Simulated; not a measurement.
# Ba2CaWO6, r2SCANh: a self-consistent calculation at fixed positions

Program: an electronic-structure code (development build), plane waves with its own PAW datasets. The cell matches entry 1563079 of the Crystallography Open Database, at 0.985 times its volume per atom. It carries a charge of +1 e.

## Input

Lengths are in Å, energies in eV and positions fractional. Keys for the starting density, mixing and convergence are left out.

```yaml
crystal:
  lattice:
    - [0.0, 5.908091, 0.0]
    - [5.908091, 0.0, 0.0]
    - [2.954045, 2.954045, -4.180014]
  atoms:
    - { symbol: Ba, position: [0.75, 0.25, 0.5] }
    - { symbol: Ba, position: [0.25, 0.75, 0.5] }
    - { symbol: Ca, position: [0.0, 0.0, 0.0] }
    - { symbol: W, position: [0.5, 0.5, 0.0] }
    - { symbol: O, position: [0.2733, 0.2733, 0.4534] }
    - { symbol: O, position: [0.7267, 0.7267, 0.5466] }
    - { symbol: O, position: [0.2793, 0.26188, 0.0] }
    - { symbol: O, position: [0.26188, 0.7207, 0.0] }
    - { symbol: O, position: [0.7207, 0.73812, 0.0] }
    - { symbol: O, position: [0.73812, 0.2793, 0.0] }
kpoints:
  mp_grid: { grid: [2, 2, 3], shift: [0, 0, 0] }
magnetization:
  spin_polarized: false
scf:
  occupations: { method: fermi_dirac }
hamiltonian:
  pseudopotentials: { kind: paw }
  xc: r2scanh
total_charge: 1
basis:
  ecutwfc: 500
```

## Result

The hybrid ran on the mesh above. Its free energy and density were then corrected to a 4×4×4 mesh, by adding the change that an r2SCAN run showed between the two meshes.

- Free energy: -27580.2496 eV per cell, -2758.0250 eV per atom (its zero depends on the PAW datasets)
- Valence electrons: 79
- k-points at the start of the run: 8
- Spin: not polarised

Electrons near each atom are the smooth valence density's integral over a sphere (radii in Å: Ba 1.40, Ca 1.40, W 1.40, O 0.95). The spheres may overlap, only waves up to 11 Å⁻¹ are summed, and the values aren't ionic charges.

| Atom | Electrons |
|---|---|
| Ba 1 | 7.31 |
| Ba 2 | 7.31 |
| Ca 3 | 8.74 |
| W 4 | 13.52 |
| O 5 | 5.74 |
| O 6 | 5.74 |
| O 7 | 5.72 |
| O 8 | 5.72 |
| O 9 | 5.72 |
| O 10 | 5.72 |

Long-wave Fourier components of the smooth valence density, as the integral over the cell of the density times exp(-iG·r), in electrons:

| h k l | d, Å | Re | Im |
|---|---|---|---|
| 0 1 0 | 4.825 | -7.04 | 0.00 |
| 0 1 1 | 4.825 | -7.04 | 0.00 |
| 1 0 0 | 4.825 | -7.04 | 0.00 |
| 1 0 1 | 4.825 | -7.04 | 0.00 |
| 0 0 1 | 4.180 | 16.6 | 0.00 |
| 1 1 1 | 4.178 | 16.5 | 0.00 |
| 1 -1 0 | 4.178 | 16.4 | 0.00 |
| 1 1 0 | 2.955 | 10.8 | 0.00 |
| 1 1 2 | 2.955 | 10.8 | 0.00 |
| 1 -1 1 | 2.955 | 10.8 | 0.00 |
| 1 -1 -1 | 2.955 | 10.8 | 0.00 |
| 0 2 1 | 2.954 | 10.9 | 0.00 |
| 2 0 1 | 2.954 | 10.9 | 0.00 |
| 0 1 -1 | 2.520 | 0.48 | 0.00 |

This state isn't known to be the ground state.
